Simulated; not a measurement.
# SmCu5, RPBE +U with spin-orbit coupling: a self-consistent calculation at fixed positions

Program: an electronic-structure code (development build), plane waves with its own PAW datasets. The cell is strained, with displaced atoms. It was generated, and needn't be a real material.

## Input

Lengths are in Å, energies in eV and positions fractional. Keys for the starting density, mixing and convergence are left out.

```yaml
crystal:
  lattice:
    - [2.522751, 4.371754, -0.002776]
    - [-2.521003, 4.370745, -0.003951]
    - [0.000949, -0.003138, 4.073486]
  atoms:
    - { symbol: Sm, position: [0.037233, 0.92264, 0.968416], spin: 5, spin_axis: [0.39695, 0.5614, 0.72613] }
    - { symbol: Cu, position: [0.323587, 0.335269, 0.967686], spin: 1, spin_axis: [-0.22028, -0.18545, 0.95765] }
    - { symbol: Cu, position: [0.655104, 0.67075, 0.96113], spin: 1, spin_axis: [-0.78208, -0.62274, 0.02349] }
    - { symbol: Cu, position: [0.489018, 0.504966, 0.557317], spin: 1, spin_axis: [-0.74897, -0.56835, 0.34062] }
    - { symbol: Cu, position: [0.483028, 0.014787, 0.498297], spin: 1, spin_axis: [-0.16127, -0.56602, -0.80846] }
    - { symbol: Cu, position: [0.015919, 0.565937, 0.489211], spin: 1, spin_axis: [-0.27788, 0.60903, 0.74288] }
kpoints:
  mp_grid: { grid: [4, 4, 5], shift: [0.5, 0.5, 0.5] }
magnetization:
  noncollinear: true
  spin_orbit: true
scf:
  occupations: { method: fermi_dirac, width: 0.0271 }
hamiltonian:
  pseudopotentials: { kind: paw_fr }
  xc: rpbe
  hubbard:
    projectors: all-electron-ortho-atomic
    sites: [{ species: Sm, l: f, u_eff: 4.36 }]
basis:
  ecutwfc: 420
```

## Result

- Free energy: -41415.5401 eV per cell, -6902.5900 eV per atom (its zero depends on the PAW datasets)
- Energy extrapolated to zero smearing: -41415.5380 eV per cell
- Valence electrons: 111
- k-points at the start of the run: 80
- Spin: spinor wavefunctions
- Total spin moment of the cell: about (-1.0, 0.5, 6.0) μB

Electrons near each atom are the smooth valence density's integral over a sphere (radii in Å: Sm 1.40, Cu 1.40). The spheres may overlap, only waves up to 11 Å⁻¹ are summed, and the values aren't ionic charges. The spin moments are the program's own, under a smooth weight round each atom that overlaps its neighbours', so an atom can show some of a neighbour's spin and they needn't add up to the total.

| Atom | Electrons | Spin moment (x, y, z), μB |
|---|---|---|
| Sm 1 | 14.01 | -0.86, 0.42, 5.31 |
| Cu 2 | 18.92 | -0.01, 0.00, 0.04 |
| Cu 3 | 18.83 | -0.01, 0.00, 0.03 |
| Cu 4 | 18.98 | 0.00, 0.00, 0.03 |
| Cu 5 | 18.75 | 0.00, 0.00, 0.02 |
| Cu 6 | 18.86 | -0.01, 0.00, 0.04 |

Eigenvalues of the Hubbard occupation matrices (spin and orbital together):

- Sm 1 4f: 0.00 0.00 0.00 0.00 0.00 0.00 0.00 0.01 0.91 0.96 0.97 0.98 0.98 0.98

Long-wave Fourier components of the smooth valence density, as its integral over the cell times exp(-iG·r), in electrons:

| h k l | d, Å | Re | Im |
|---|---|---|---|
| 1 1 0 | 4.371 | -19.8 | 10.7 |
| 1 0 0 | 4.370 | -22.0 | -8.42 |
| 0 1 0 | 4.368 | -21.4 | 11.5 |
| 0 0 1 | 4.074 | -5.01 | 13.9 |
| 1 1 -1 | 2.982 | 7.21 | -10.5 |
| 0 1 -1 | 2.981 | 7.15 | 5.27 |
| 1 0 -1 | 2.980 | 7.33 | 8.45 |
| 1 0 1 | 2.979 | 8.05 | -6.67 |
| 1 1 1 | 2.978 | 8.24 | -1.28 |
| 0 1 1 | 2.977 | 4.82 | -6.82 |
| 2 1 0 | 2.524 | 22.9 | 11.0 |
| 1 2 0 | 2.523 | 13.4 | -4.01 |
| 1 -1 0 | 2.522 | 19.5 | -7.89 |
| 2 2 0 | 2.186 | 23.7 | -7.36 |

This state isn't known to be the ground state. An open f shell has many self-consistent states, and a run often ends in a higher one.
